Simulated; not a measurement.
# Al6, a composed functional: a self-consistent calculation at fixed positions

Program: an electronic-structure code (development build), plane waves with its own PAW datasets. The cell is a known structure type with other elements put in, then strained and with its atoms displaced. It was generated, and needn't be a real material.

## Input

Lengths are in Å, energies in eV and positions fractional. Keys for the starting density, mixing and convergence are left out.

```yaml
crystal:
  lattice:
    - [3.709059, 0.00085, -0.053125]
    - [-1.853794, 3.154155, 0.130704]
    - [-0.09057, 0.205011, 6.227742]
  atoms:
    - { symbol: Al, position: [0.004064, 0.040171, 0.250894] }
    - { symbol: Al, position: [0.976303, 0.980058, 0.758841] }
    - { symbol: Al, position: [0.65437, 0.297594, 0.007758] }
    - { symbol: Al, position: [0.367206, 0.672151, 0.257746] }
    - { symbol: Al, position: [0.364571, 0.652776, 0.756798] }
    - { symbol: Al, position: [0.738154, 0.338441, 0.516174] }
kpoints:
  mp_grid: { grid: [4, 4, 2], shift: [0, 0, 0] }
magnetization:
  spin_polarized: false
scf:
  occupations: { method: fermi_dirac, width: 0.0109 }
hamiltonian:
  pseudopotentials: { kind: paw }
  xc: { preset: r2scan0, exx: 0.142 }
basis:
  ecutwfc: 500
```

## Result

The hybrid ran on the mesh above. Its free energy and density were then corrected to a 6×6×3 mesh, by adding the change that an r2SCAN run showed between the two meshes.

- Free energy: -3231.8282 eV per cell, -538.6380 eV per atom (its zero depends on the PAW datasets)
- Valence electrons: 18
- k-points at the start of the run: 20
- Spin: not polarised

Electrons near each atom are the smooth valence density's integral over a sphere (radii in Å: Al 1.40). The spheres may overlap, only waves up to 11 Å⁻¹ are summed, and the values aren't ionic charges.

| Atom | Electrons |
|---|---|
| Al 1 | 3.21 |
| Al 2 | 3.25 |
| Al 3 | 2.70 |
| Al 4 | 3.19 |
| Al 5 | 3.23 |
| Al 6 | 2.67 |

Long-wave Fourier components of the smooth valence density, as its integral over the cell times exp(-iG·r), in electrons:

| h k l | d, Å | Re | Im |
|---|---|---|---|
| 0 0 1 | 6.216 | 0.10 | 0.11 |
| 1 0 0 | 3.198 | 0.03 | 0.33 |
| 1 -1 0 | 3.193 | 0.02 | 0.71 |
| 0 1 0 | 3.149 | 0.10 | -0.14 |
| 0 0 2 | 3.108 | -1.49 | -0.01 |
| 1 -1 -1 | 2.910 | 0.01 | -0.16 |
| 0 1 1 | 2.887 | -0.03 | -0.11 |
| 1 0 1 | 2.854 | -0.35 | -0.06 |
| 1 0 -1 | 2.834 | -0.10 | -0.07 |
| 1 -1 1 | 2.775 | 0.19 | -0.05 |
| 0 1 -1 | 2.738 | 0.25 | 0.00 |
| 1 -1 -2 | 2.295 | -0.07 | -0.13 |
| 0 1 2 | 2.289 | -0.01 | -0.02 |
| 1 0 2 | 2.238 | 0.06 | -0.17 |

This state isn't known to be the ground state.
